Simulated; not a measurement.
# Pd2Si2Y, PBE with spin-orbit coupling: a self-consistent calculation at fixed positions

Program: an electronic-structure code (development build), plane waves with its own PAW datasets. The cell is a known structure type with other elements put in, at an estimated volume. It was generated, and needn't be a real material.

## Input

Lengths are in Å, energies in eV and positions fractional. Keys for the starting density, mixing and convergence are left out.

```yaml
crystal:
  lattice:
    - [0.0, 4.17929282, 0.0]
    - [4.17929282, 0.0, 0.0]
    - [2.08964591, 2.08964591, -5.03423914]
  atoms:
    - { symbol: Pd, position: [0.75, 0.25, 0.5], spin: 1, spin_axis: [0.35797, 0.35797, -0.86239] }
    - { symbol: Pd, position: [0.25, 0.75, 0.5], spin: 1, spin_axis: [0.35797, 0.35797, -0.86239] }
    - { symbol: Si, position: [0.3887, 0.3887, 0.2226] }
    - { symbol: Si, position: [0.6113, 0.6113, 0.7774] }
    - { symbol: "Y", position: [0.0, 0.0, 0.0] }
kpoints:
  mp_grid: { grid: [5, 5, 4], shift: [0.0, 0.0, 0.5] }
magnetization:
  noncollinear: true
  spin_orbit: true
scf:
  occupations: { method: fermi_dirac }
hamiltonian:
  pseudopotentials: { kind: paw_fr }
  xc: pbe
basis:
  ecutwfc: 420
```

## Result

- Free energy: -19075.5423 eV per cell, -3815.1085 eV per atom (its zero depends on the PAW datasets)
- Energy extrapolated to zero smearing: -19075.5025 eV per cell
- Valence electrons: 55
- k-points at the start of the run: 30
- Spin: spinor wavefunctions, with every site's spin moment under 0.01 μB

Electrons near each atom are the smooth valence density's integral over a sphere (radii in Å: Pd 1.40, Si 1.40, Y 1.40). The spheres may overlap, only waves up to 11 Å⁻¹ are summed, and the values aren't ionic charges.

| Atom | Electrons |
|---|---|
| Pd 1 | 17.45 |
| Pd 2 | 17.45 |
| Si 3 | 3.65 |
| Si 4 | 3.65 |
| Y 5 | 8.80 |

Long-wave Fourier components of the smooth valence density, as its integral over the cell times exp(-iG·r), in electrons:

| h k l | d, Å | Re | Im |
|---|---|---|---|
| 0 0 1 | 5.034 | -21.6 | 0.00 |
| 0 1 0 | 3.860 | 3.81 | 0.00 |
| 1 0 0 | 3.860 | 3.81 | 0.00 |
| 0 1 1 | 3.860 | 3.82 | 0.00 |
| 1 0 1 | 3.860 | 3.82 | 0.00 |
| 1 -1 0 | 2.955 | -15.9 | 0.00 |
| 1 1 1 | 2.955 | -15.9 | 0.00 |
| 0 1 -1 | 2.617 | 4.97 | 0.00 |
| 1 0 -1 | 2.617 | 4.97 | 0.00 |
| 0 1 2 | 2.617 | 4.97 | 0.00 |
| 1 0 2 | 2.617 | 4.97 | 0.00 |
| 1 1 0 | 2.549 | 24.5 | 0.00 |
| 1 -1 1 | 2.549 | 24.5 | 0.00 |
| 1 -1 -1 | 2.549 | 24.5 | 0.00 |

This state isn't known to be the ground state.
